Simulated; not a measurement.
# Sr2Se2O6, PBE: a self-consistent calculation at fixed positions

Program: an electronic-structure code (development build), plane waves with its own PAW datasets. The cell is strained, with displaced atoms. It was generated, and needn't be a real material.

## Input

Lengths are in Å, energies in eV and positions fractional. Keys for the starting density, mixing and convergence are left out.

```yaml
crystal:
  lattice:
    - [6.765336, 0.023218, -0.032509]
    - [0.019347, 5.601426, -0.000571]
    - [-1.394282, -0.005156, 4.397256]
  atoms:
    - { symbol: Sr, position: [0.696847, 0.230291, 0.330002] }
    - { symbol: Sr, position: [0.300817, 0.765013, 0.678803] }
    - { symbol: Se, position: [0.15332, 0.232089, 0.074222] }
    - { symbol: Se, position: [0.832261, 0.744808, 0.900127] }
    - { symbol: O, position: [0.098504, 0.261919, 0.702004] }
    - { symbol: O, position: [0.900803, 0.708916, 0.297516] }
    - { symbol: O, position: [0.287324, 0.45255, 0.20024] }
    - { symbol: O, position: [0.672445, 0.983956, 0.817726] }
    - { symbol: O, position: [0.631297, 0.547425, 0.799662] }
    - { symbol: O, position: [0.313677, 0.062168, 0.186311] }
kpoints:
  mp_grid: { grid: [3, 3, 4], shift: [0.0, 0.5, 0.0] }
magnetization:
  spin_polarized: false
scf:
  occupations: { method: cold, width: 0.0341 }
  lower_state_search: "off"
hamiltonian:
  pseudopotentials: { kind: paw }
  xc: pbe
basis:
  ecutwfc: 420
```

## Result

- Free energy: -21430.9669 eV per cell, -2143.0967 eV per atom (its zero depends on the PAW datasets)
- Energy extrapolated to zero smearing: -21430.9669 eV per cell
- Valence electrons: 88
- k-points at the start of the run: 19
- Spin: not polarised

Electrons near each atom are the smooth valence density's integral over a sphere (radii in Å: Sr 1.40, Se 1.40, O 0.95). The spheres may overlap, only waves up to 11 Å⁻¹ are summed, and the values aren't ionic charges.

| Atom | Electrons |
|---|---|
| Sr 1 | 7.93 |
| Sr 2 | 7.95 |
| Se 3 | 19.25 |
| Se 4 | 16.69 |
| O 5 | 5.81 |
| O 6 | 5.66 |
| O 7 | 5.99 |
| O 8 | 5.79 |
| O 9 | 5.76 |
| O 10 | 6.30 |

Long-wave Fourier components of the smooth valence density, as the integral over the cell of the density times exp(-iG·r), in electrons:

| h k l | d, Å | Re | Im |
|---|---|---|---|
| 1 0 0 | 6.439 | 9.37 | -0.94 |
| 0 1 0 | 5.601 | 0.83 | -1.73 |
| 0 0 1 | 4.391 | 20.2 | 1.82 |
| 1 0 -1 | 4.292 | 19.5 | 1.20 |
| 1 1 0 | 4.240 | -21.2 | -1.73 |
| 1 -1 0 | 4.213 | 19.2 | 0.72 |
| 0 1 -1 | 3.456 | 18.9 | -1.36 |
| 0 1 1 | 3.455 | -15.5 | -0.96 |
| 1 1 -1 | 3.414 | -25.9 | -3.76 |
| 1 -1 -1 | 3.399 | 28.1 | -1.13 |
| 2 0 0 | 3.220 | -24.7 | -4.04 |
| 1 0 1 | 3.199 | -5.24 | -2.79 |
| 2 0 -1 | 3.087 | -14.7 | -4.84 |
| 0 2 0 | 2.801 | -22.0 | -6.95 |

This state isn't known to be the ground state.
